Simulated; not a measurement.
# Ce2H4, a composed functional: a self-consistent calculation at fixed positions

Program: an electronic-structure code (development build), plane waves with its own PAW datasets. The cell is a slab in vacuum. It was generated, and needn't be a real material.

## Input

Lengths are in Å, energies in eV and positions fractional. Keys for the starting density, mixing and convergence are left out.

```yaml
crystal:
  lattice:
    - [3.810801, 0.0, 0.0]
    - [1.907796, 3.295644, 0.0]
    - [0.0, 0.0, 22.43647175]
  atoms:
    - { symbol: Ce, position: [0.02775, 0.065563, 0.37884745] }
    - { symbol: Ce, position: [0.398418, 0.35873, 0.51734817] }
    - { symbol: H, position: [0.336132, 0.405193, 0.41181648] }
    - { symbol: H, position: [0.685292, 0.714951, 0.55380827] }
    - { symbol: H, position: [0.045954, 0.059873, 0.48404203] }
    - { symbol: H, position: [0.356217, 0.397225, 0.62115256] }
kpoints:
  mp_grid: { grid: [6, 6, 1], shift: [0.5, 0.0, 0.0] }
magnetization:
  spin_polarized: false
scf:
  occupations: { method: fermi_dirac }
  lower_state_search: standard
hamiltonian:
  pseudopotentials: { kind: paw }
  xc: { exchange: r2scan, correlation: pbesol }
efield:
  axis: 3
  dipole_correction: true
basis:
  ecutwfc: 500
```

## Result

- Free energy: -13264.4077 eV per cell, -2210.7346 eV per atom (its zero depends on the PAW datasets)
- Energy extrapolated to zero smearing: -13264.2336 eV per cell
- Valence electrons: 28
- k-points at the start of the run: 18
- Spin: not polarised

Electrons near each atom are the smooth valence density's integral over a sphere (radii in Å: Ce 1.40, H 0.66). The spheres may overlap, only waves up to 11 Å⁻¹ are summed, and the values aren't ionic charges.

| Atom | Electrons |
|---|---|
| Ce 1 | 9.28 |
| Ce 2 | 9.24 |
| H 3 | 0.70 |
| H 4 | 0.67 |
| H 5 | 0.72 |
| H 6 | 0.55 |

Long-wave Fourier components of the smooth valence density, as its integral over the cell times exp(-iG·r), in electrons:

| h k l | d, Å | Re | Im |
|---|---|---|---|
| 0 0 1 | 22.436 | -23.7 | -6.37 |
| 0 0 2 | 11.218 | 13.5 | 8.08 |
| 0 0 3 | 7.479 | -3.55 | -4.17 |
| 0 0 4 | 5.609 | -1.35 | -2.49 |
| 0 0 5 | 4.487 | 0.51 | 7.82 |
| 0 0 6 | 3.739 | 3.32 | -9.42 |
| 1 1 0 | 3.300 | 4.35 | 2.96 |
| 1 0 0 | 3.298 | 0.33 | -4.70 |
| 0 1 0 | 3.296 | 0.62 | -6.43 |
| 1 1 1 | 3.265 | -5.69 | -6.48 |
| 1 1 -1 | 3.265 | -0.68 | -0.23 |
| 1 0 1 | 3.263 | 0.32 | -0.01 |
| 1 0 -1 | 3.263 | 1.26 | 8.34 |
| 0 1 1 | 3.261 | -0.81 | 1.86 |

This state isn't known to be the ground state.
